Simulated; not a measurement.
# B2O6V2, PBE +U: a self-consistent calculation at fixed positions

Program: an electronic-structure code (development build), plane waves with its own PAW datasets. The cell is strained, with displaced atoms. It was generated, and needn't be a real material.

## Input

Lengths are in Å, energies in eV and positions fractional. Keys for the starting density, mixing and convergence are left out.

```yaml
crystal:
  lattice:
    - [2.363601, 4.017335, 0.079177]
    - [-2.339254, 4.003278, 0.006699]
    - [0.067537, -2.621786, 4.855409]
  atoms:
    - { symbol: B, position: [0.277902, 0.246553, 0.752575] }
    - { symbol: B, position: [0.773823, 0.741477, 0.271028] }
    - { symbol: O, position: [0.945532, 0.303214, 0.779119] }
    - { symbol: O, position: [0.53268, 0.967232, 0.749439] }
    - { symbol: O, position: [0.282206, 0.527998, 0.715183] }
    - { symbol: O, position: [0.035433, 0.783641, 0.271131] }
    - { symbol: O, position: [0.44063, 0.052146, 0.280899] }
    - { symbol: O, position: [0.765796, 0.443674, 0.258638] }
    - { symbol: V, position: [0.978318, 0.025256, 0.997081] }
    - { symbol: V, position: [0.501844, 0.48545, 0.498501] }
kpoints:
  mp_grid: { grid: [5, 5, 4], shift: [0.5, 0.0, 0.0] }
magnetization:
  spin_polarized: true
scf:
  occupations: { method: gaussian, width: 0.1508 }
hamiltonian:
  pseudopotentials: { kind: paw }
  xc: pbe
  hubbard:
    projectors: all-electron-ortho-atomic
    sites: [{ species: V, l: d, u_eff: 2.62 }]
basis:
  ecutwfc: 420
```

## Result

- Free energy: -9544.8319 eV per cell, -954.4832 eV per atom (its zero depends on the PAW datasets)
- Energy extrapolated to zero smearing: -9544.8319 eV per cell
- Valence electrons: 68
- k-points at the start of the run: 51
- Spin: collinear
- Total spin moment of the cell: about 4.0 μB

Electrons near each atom are the smooth valence density's integral over a sphere (radii in Å: B 1.15, O 0.95, V 1.40). The spheres may overlap, only waves up to 11 Å⁻¹ are summed, and the values aren't ionic charges. The spin moments are the program's own, from other spheres that don't overlap.

| Atom | Electrons | Spin moment, μB |
|---|---|---|
| B 1 | 5.32 | 0.01 |
| B 2 | 5.08 | 0.01 |
| O 3 | 5.82 | -0.02 |
| O 4 | 6.02 | -0.01 |
| O 5 | 5.96 | -0.02 |
| O 6 | 5.94 | -0.01 |
| O 7 | 5.81 | -0.02 |
| O 8 | 5.96 | -0.01 |
| V 9 | 12.33 | 1.56 |
| V 10 | 12.99 | 1.36 |

Long-wave Fourier components of the smooth valence density, as the integral over the cell of the density times exp(-iG·r), in electrons:

| h k l | d, Å | Re | Im |
|---|---|---|---|
| 0 0 1 | 4.881 | -2.54 | 0.02 |
| 1 0 0 | 3.955 | -0.68 | 1.26 |
| 0 1 0 | 3.884 | -0.69 | -3.73 |
| 1 1 -1 | 3.847 | 0.63 | -1.74 |
| 0 1 -1 | 3.565 | 10.9 | 0.05 |
| 1 1 0 | 3.549 | 10.6 | 0.00 |
| 1 0 -1 | 3.499 | 12.3 | 4.72 |
| 1 0 1 | 2.772 | 22.2 | 0.33 |
| 0 1 1 | 2.693 | 20.6 | -3.52 |
| 1 1 -2 | 2.676 | 18.2 | 2.57 |
| 0 0 2 | 2.441 | -9.56 | 3.23 |
| 0 1 -2 | 2.390 | -0.82 | -3.33 |
| 1 1 1 | 2.389 | 0.05 | -3.61 |
| 1 -1 0 | 2.351 | 4.34 | -0.43 |

This state isn't known to be the ground state.
